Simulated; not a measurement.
# YIr2Si2, PBEsol: a self-consistent calculation at fixed positions

Program: an electronic-structure code (development build), plane waves with its own PAW datasets. The cell is strained, with displaced atoms. It was generated, and needn't be a real material.

## Input

Lengths are in Å, energies in eV and positions fractional. Keys for the starting density, mixing and convergence are left out.

```yaml
crystal:
  lattice:
    - [0.098248, 4.181354, 0.025953]
    - [4.221088, 0.098248, -0.032249]
    - [2.199103, 2.108064, -5.0595]
  atoms:
    - { symbol: "Y", position: [0.998717, 0.021388, 0.996428] }
    - { symbol: Ir, position: [0.743266, 0.240291, 0.516097] }
    - { symbol: Ir, position: [0.234229, 0.726937, 0.508651] }
    - { symbol: Si, position: [0.361241, 0.360286, 0.263299] }
    - { symbol: Si, position: [0.656764, 0.643797, 0.733966] }
kpoints:
  mp_grid: { grid: [5, 5, 4], shift: [0.5, 0.5, 0.0] }
magnetization:
  spin_polarized: false
scf:
  occupations: { method: fermi_dirac }
  lower_state_search: "off"
hamiltonian:
  pseudopotentials: { kind: paw }
  xc: pbesol
basis:
  ecutwfc: 420
```

## Result

- Free energy: -28640.9956 eV per cell, -5728.1991 eV per atom (its zero depends on the PAW datasets)
- Energy extrapolated to zero smearing: -28640.9564 eV per cell
- Valence electrons: 53
- k-points at the start of the run: 51
- Spin: not polarised

Electrons near each atom are the smooth valence density's integral over a sphere (radii in Å: Y 1.40, Ir 1.40, Si 1.40). The spheres may overlap, only waves up to 11 Å⁻¹ are summed, and the values aren't ionic charges.

| Atom | Electrons |
|---|---|
| Y 1 | 8.78 |
| Ir 2 | 16.19 |
| Ir 3 | 16.21 |
| Si 4 | 3.74 |
| Si 5 | 4.03 |

Long-wave Fourier components of the smooth valence density, as its integral over the cell times exp(-iG·r), in electrons:

| h k l | d, Å | Re | Im |
|---|---|---|---|
| 0 0 1 | 5.056 | -20.2 | 2.36 |
| 0 1 1 | 3.914 | 5.63 | -0.72 |
| 1 0 0 | 3.879 | 5.20 | 0.24 |
| 0 1 0 | 3.870 | 3.30 | -0.99 |
| 1 0 1 | 3.844 | 2.66 | 0.35 |
| 1 1 1 | 3.040 | -12.6 | -2.67 |
| 1 -1 0 | 2.901 | -12.5 | 1.24 |
| 0 1 2 | 2.654 | 3.98 | -0.32 |
| 1 0 -1 | 2.640 | 5.49 | -0.17 |
| 0 1 -1 | 2.613 | 5.69 | -0.67 |
| 1 1 2 | 2.608 | 21.3 | -0.01 |
| 1 0 2 | 2.607 | 6.56 | 0.08 |
| 1 1 0 | 2.603 | 20.6 | 2.44 |
| 1 -1 -1 | 2.538 | 20.4 | 1.25 |

This state isn't known to be the ground state.
